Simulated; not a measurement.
# Li2Ta2Ge2O10, r2SCAN: a self-consistent calculation at fixed positions

Program: an electronic-structure code (development build), plane waves with its own PAW datasets. The cell matches entry 2103314 of the Crystallography Open Database, at 0.991 times its volume per atom.

## Input

Lengths are in Å, energies in eV and positions fractional. Keys for the starting density, mixing and convergence are left out.

```yaml
crystal:
  lattice:
    - [3.776932, 4.046844, 0.0]
    - [3.776932, -4.046844, 0.0]
    - [3.682435, 0.0, -6.496783]
  atoms:
    - { symbol: Li, position: [0.3128, 0.6872, 0.25] }
    - { symbol: Li, position: [0.6872, 0.3128, 0.75] }
    - { symbol: Ta, position: [0.0, 0.0, 0.0] }
    - { symbol: Ta, position: [0.0, 0.0, 0.5] }
    - { symbol: Ge, position: [0.36046, 0.63954, 0.75] }
    - { symbol: Ge, position: [0.63954, 0.36046, 0.25] }
    - { symbol: O, position: [0.0673, 0.9327, 0.25] }
    - { symbol: O, position: [0.9327, 0.0673, 0.75] }
    - { symbol: O, position: [0.6976, 0.7006, 0.1495] }
    - { symbol: O, position: [0.2994, 0.3024, 0.3505] }
    - { symbol: O, position: [0.3024, 0.2994, 0.8505] }
    - { symbol: O, position: [0.7006, 0.6976, 0.6495] }
    - { symbol: O, position: [0.2377, 0.7639, 0.94] }
    - { symbol: O, position: [0.2361, 0.7623, 0.56] }
    - { symbol: O, position: [0.7623, 0.2361, 0.06] }
    - { symbol: O, position: [0.7639, 0.2377, 0.44] }
kpoints:
  mp_grid: { grid: [4, 4, 3], shift: [0.5, 0.5, 0.0] }
magnetization:
  spin_polarized: false
scf:
  occupations: { method: fermi_dirac }
  lower_state_search: "off"
hamiltonian:
  pseudopotentials: { kind: paw }
  xc: r2scan
basis:
  ecutwfc: 500
```

## Result

- Free energy: -34604.7462 eV per cell, -2162.7966 eV per atom (its zero depends on the PAW datasets)
- Energy extrapolated to zero smearing: -34604.7462 eV per cell
- Valence electrons: 120
- k-points at the start of the run: 16
- Spin: not polarised

Electrons near each atom are the smooth valence density's integral over a sphere (radii in Å: Li 1.40, Ta 1.40, Ge 1.40, O 0.95). The spheres may overlap, only waves up to 11 Å⁻¹ are summed, and the values aren't ionic charges.

| Atom | Electrons |
|---|---|
| Li 1 | 3.23 |
| Li 2 | 3.23 |
| Ta 3 | 11.91 |
| Ta 4 | 11.91 |
| Ge 5 | 15.14 |
| Ge 6 | 15.14 |
| O 7 | 5.87 |
| O 8 | 5.87 |
| O 9 | 5.88 |
| O 10 | 5.88 |
| O 11 | 5.88 |
| O 12 | 5.88 |
| O 13 | 5.85 |
| O 14 | 5.85 |
| O 15 | 5.85 |
| O 16 | 5.85 |

Long-wave Fourier components of the smooth valence density, as its integral over the cell times exp(-iG·r), in electrons:

| h k l | d, Å | Re | Im |
|---|---|---|---|
| 0 1 0 | 5.102 | 7.41 | 0.00 |
| 1 0 0 | 5.102 | 7.41 | 0.00 |
| 0 1 1 | 5.063 | -16.9 | 0.00 |
| 1 0 1 | 5.063 | 16.9 | 0.00 |
| 1 -1 0 | 4.047 | 17.1 | 0.00 |
| 1 -1 1 | 3.435 | -22.9 | 0.00 |
| 1 -1 -1 | 3.435 | 22.9 | 0.00 |
| 0 1 -1 | 3.426 | 15.1 | 0.00 |
| 1 0 -1 | 3.426 | -15.1 | 0.00 |
| 0 1 2 | 3.390 | 40.4 | 0.00 |
| 1 0 2 | 3.390 | 40.4 | 0.00 |
| 1 1 0 | 3.286 | 50.8 | 0.00 |
| 0 0 2 | 3.248 | -11.2 | 0.00 |
| 1 1 2 | 3.244 | -11.5 | 0.00 |

This state isn't known to be the ground state.
